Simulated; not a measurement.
# Cd2Cr4O8, PBEsol: a self-consistent calculation at fixed positions

Program: an electronic-structure code (development build), plane waves with its own PAW datasets. The cell is a slab in vacuum. It was generated, and needn't be a real material.

## Input

Lengths are in Å, energies in eV and positions fractional. Keys for the starting density, mixing and convergence are left out.

```yaml
crystal:
  lattice:
    - [6.08216, 0.0, 0.0]
    - [3.168658, 5.312277, 0.0]
    - [0.0, 0.0, 21.13070846]
  atoms:
    - { symbol: Cd, position: [0.135286, 0.152089, 0.50583857] }
    - { symbol: Cd, position: [0.45434, 0.504889, 0.55766605] }
    - { symbol: Cr, position: [0.63878, 0.673284, 0.41626845] }
    - { symbol: Cr, position: [0.616213, 0.147867, 0.41752441] }
    - { symbol: Cr, position: [0.225795, 0.591504, 0.40225817] }
    - { symbol: Cr, position: [0.80572, 0.817237, 0.52745839] }
    - { symbol: O, position: [0.695461, 0.67631, 0.59372064] }
    - { symbol: O, position: [0.974354, 0.525481, 0.46696625] }
    - { symbol: O, position: [0.104558, 0.705791, 0.59334636] }
    - { symbol: O, position: [0.163144, 0.16482, 0.59774184] }
    - { symbol: O, position: [0.680457, 0.113119, 0.59623027] }
    - { symbol: O, position: [0.94446, 0.983643, 0.47002817] }
    - { symbol: O, position: [0.455707, 0.523128, 0.46805485] }
    - { symbol: O, position: [0.501135, 0.985865, 0.48300083] }
kpoints:
  mp_grid: { grid: [4, 4, 1], shift: [0.5, 0.0, 0.0] }
magnetization:
  spin_polarized: false
scf:
  occupations: { method: methfessel_paxton, width: 0.2684 }
  lower_state_search: "off"
hamiltonian:
  pseudopotentials: { kind: paw }
  xc: pbesol
efield:
  axis: 3
  dipole_correction: true
  amplitude: 0.042
basis:
  ecutwfc: 420
```

## Result

- Free energy: -34227.9734 eV per cell, -2444.8552 eV per atom (its zero depends on the PAW datasets)
- Energy extrapolated to zero smearing: -34227.9609 eV per cell
- Valence electrons: 144
- k-points at the start of the run: 8
- Spin: not polarised

Electrons near each atom are the smooth valence density's integral over a sphere (radii in Å: Cd 1.40, Cr 1.40, O 0.95). The spheres may overlap, only waves up to 11 Å⁻¹ are summed, and the values aren't ionic charges.

| Atom | Electrons |
|---|---|
| Cd 1 | 19.26 |
| Cd 2 | 19.12 |
| Cr 3 | 13.11 |
| Cr 4 | 13.18 |
| Cr 5 | 13.25 |
| Cr 6 | 13.98 |
| O 7 | 5.33 |
| O 8 | 5.59 |
| O 9 | 5.39 |
| O 10 | 5.29 |
| O 11 | 5.29 |
| O 12 | 5.59 |
| O 13 | 5.69 |
| O 14 | 5.70 |

Long-wave Fourier components of the smooth valence density, as the integral over the cell of the density times exp(-iG·r), in electrons:

| h k l | d, Å | Re | Im |
|---|---|---|---|
| 0 0 1 | 21.131 | -130 | -2.23 |
| 0 0 2 | 10.565 | 94.4 | 3.24 |
| 0 0 3 | 7.044 | -48.7 | -2.57 |
| 1 1 0 | 5.333 | 2.04 | 11.9 |
| 0 1 0 | 5.312 | -7.61 | 9.32 |
| 0 0 4 | 5.283 | 7.55 | 0.60 |
| 1 0 0 | 5.223 | -13.0 | 1.99 |
| 1 1 1 | 5.171 | 2.80 | -7.85 |
| 1 1 -1 | 5.171 | -5.12 | -10.4 |
| 0 1 1 | 5.152 | 7.77 | -4.97 |
| 0 1 -1 | 5.152 | 3.09 | -10.0 |
| 1 0 1 | 5.071 | 11.7 | 2.29 |
| 1 0 -1 | 5.071 | 9.46 | -5.57 |
| 1 1 2 | 4.761 | -7.21 | -1.12 |

This state isn't known to be the ground state. Spin polarisation was switched off, and a magnetic state may lie much lower.
